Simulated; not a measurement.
# PrPb3, PBE: a self-consistent calculation at fixed positions

Program: an electronic-structure code (development build), plane waves with its own PAW datasets. The cell matches entry 1522503 of the Crystallography Open Database, at 0.973 times its volume per atom.

## Input

Lengths are in Å, energies in eV and positions fractional. Keys for the starting density, mixing and convergence are left out.

```yaml
crystal:
  lattice:
    - [4.816116, 0.0, 0.0]
    - [0.0, 4.816116, 0.0]
    - [0.0, 0.0, 4.816116]
  atoms:
    - { symbol: Pr, position: [0.0, 0.0, 0.0] }
    - { symbol: Pb, position: [0.0, 0.5, 0.5] }
    - { symbol: Pb, position: [0.5, 0.0, 0.5] }
    - { symbol: Pb, position: [0.5, 0.5, 0.0] }
kpoints:
  mp_grid: { grid: [4, 4, 4], shift: [0.5, 0.5, 0.5] }
magnetization:
  spin_polarized: false
scf:
  occupations: { method: fermi_dirac }
  lower_state_search: "off"
hamiltonian:
  pseudopotentials: { kind: paw }
  xc: pbe
basis:
  ecutwfc: 420
```

## Result

- Free energy: -42654.8758 eV per cell, -10663.7190 eV per atom (its zero depends on the PAW datasets)
- Energy extrapolated to zero smearing: -42654.6625 eV per cell
- Valence electrons: 55
- k-points at the start of the run: 4
- Spin: not polarised

Electrons near each atom are the smooth valence density's integral over a sphere (radii in Å: Pr 1.40, Pb 1.40). The spheres may overlap, only waves up to 11 Å⁻¹ are summed, and the values aren't ionic charges.

| Atom | Electrons |
|---|---|
| Pr 1 | 10.45 |
| Pb 2 | 12.08 |
| Pb 3 | 12.08 |
| Pb 4 | 12.08 |

Long-wave Fourier components of the smooth valence density, as its integral over the cell times exp(-iG·r), in electrons:

| h k l | d, Å | Re | Im |
|---|---|---|---|
| 0 0 1 | 4.816 | -1.65 | 0.00 |
| 0 1 0 | 4.816 | -1.65 | 0.00 |
| 1 0 0 | 4.816 | -1.65 | 0.00 |
| 0 1 1 | 3.405 | -1.94 | 0.00 |
| 0 1 -1 | 3.405 | -1.94 | 0.00 |
| 1 0 1 | 3.405 | -1.94 | 0.00 |
| 1 0 -1 | 3.405 | -1.94 | 0.00 |
| 1 1 0 | 3.405 | -1.94 | 0.00 |
| 1 -1 0 | 3.405 | -1.94 | 0.00 |
| 1 1 1 | 2.781 | 25.6 | 0.00 |
| 1 1 -1 | 2.781 | 25.6 | 0.00 |
| 1 -1 1 | 2.781 | 25.6 | 0.00 |
| 1 -1 -1 | 2.781 | 25.6 | 0.00 |
| 0 0 2 | 2.408 | 20.9 | 0.00 |

This state isn't known to be the ground state.
